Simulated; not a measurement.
# SbSr2O6Nd, revPBE +U: a self-consistent calculation at fixed positions

Program: an electronic-structure code (development build), plane waves with its own PAW datasets. The cell is a known structure type with other elements put in, then strained and with its atoms displaced. It was generated, and needn't be a real material.

## Input

Lengths are in Å, energies in eV and positions fractional. Keys for the starting density, mixing and convergence are left out.

```yaml
crystal:
  lattice:
    - [-0.06392, 4.126122, 4.253295]
    - [4.110383, -0.018185, 4.20756]
    - [4.237148, 4.207152, -0.14495]
  atoms:
    - { symbol: Sb, position: [0.966347, 0.997801, 0.998119] }
    - { symbol: Sr, position: [0.235196, 0.251892, 0.251421] }
    - { symbol: Sr, position: [0.756239, 0.72871, 0.753742] }
    - { symbol: O, position: [0.791721, 0.226902, 0.240283] }
    - { symbol: O, position: [0.226625, 0.788555, 0.238328] }
    - { symbol: O, position: [0.210323, 0.786103, 0.748748] }
    - { symbol: O, position: [0.738322, 0.232587, 0.787863] }
    - { symbol: O, position: [0.258582, 0.239085, 0.717062] }
    - { symbol: O, position: [0.765387, 0.773574, 0.21351] }
    - { symbol: Nd, position: [0.489006, 0.549552, 0.460687] }
kpoints:
  mp_grid: { grid: [4, 4, 4], shift: [0.0, 0.0, 0.5] }
magnetization:
  spin_polarized: true
scf:
  occupations: { method: fermi_dirac }
hamiltonian:
  pseudopotentials: { kind: paw }
  xc: revpbe
  hubbard:
    projectors: all-electron-ortho-atomic
    sites:
      - { species: Nd, l: f, u_eff: 5.53 }
      - { species: O, l: p, u_eff: 0.0 }
    v: [{ species: [Nd, O], l: [f, p], v: 0.42, r_cut: 2.43 }]
basis:
  ecutwfc: 420
```

## Result

- Free energy: -24346.5939 eV per cell, -2434.6594 eV per atom (its zero depends on the PAW datasets)
- Energy extrapolated to zero smearing: -24346.5939 eV per cell
- Valence electrons: 85
- k-points at the start of the run: 32
- Spin: collinear
- Total spin moment of the cell: about 3.0 μB

Electrons near each atom are the smooth valence density's integral over a sphere (radii in Å: Sb 1.40, Sr 1.40, O 0.95, Nd 1.40). The spheres may overlap, only waves up to 11 Å⁻¹ are summed, and the values aren't ionic charges. The spin moments are the program's own, from other spheres that don't overlap.

| Atom | Electrons | Spin moment, μB |
|---|---|---|
| Sb 1 | 14.25 | 0.00 |
| Sr 2 | 7.96 | 0.00 |
| Sr 3 | 7.94 | 0.00 |
| O 4 | 5.71 | -0.01 |
| O 5 | 5.76 | -0.01 |
| O 6 | 5.75 | -0.01 |
| O 7 | 5.79 | 0.00 |
| O 8 | 5.61 | -0.01 |
| O 9 | 5.86 | -0.01 |
| Nd 10 | 11.97 | 2.76 |

Long-wave Fourier components of the smooth valence density, as its integral over the cell times exp(-iG·r), in electrons:

| h k l | d, Å | Re | Im |
|---|---|---|---|
| 0 0 1 | 5.015 | 4.05 | -2.35 |
| 1 0 0 | 4.889 | 5.68 | 1.68 |
| 0 1 0 | 4.821 | 6.19 | 2.73 |
| 1 1 1 | 4.795 | 2.20 | 2.67 |
| 1 1 0 | 4.299 | 17.6 | 0.26 |
| 0 1 1 | 4.202 | 17.9 | -0.50 |
| 1 0 1 | 4.175 | 17.1 | 6.63 |
| 1 0 -1 | 3.074 | 16.1 | 5.80 |
| 0 1 -1 | 3.030 | 15.2 | -1.32 |
| 1 1 2 | 2.983 | 14.5 | 8.06 |
| 2 1 1 | 2.961 | 13.9 | 4.04 |
| 1 -1 0 | 2.941 | 15.5 | 1.63 |
| 1 2 1 | 2.940 | 14.5 | 0.33 |
| 1 1 -1 | 2.633 | 4.79 | 4.83 |

This state isn't known to be the ground state. An open f shell has many self-consistent states, and a run often ends in a higher one.
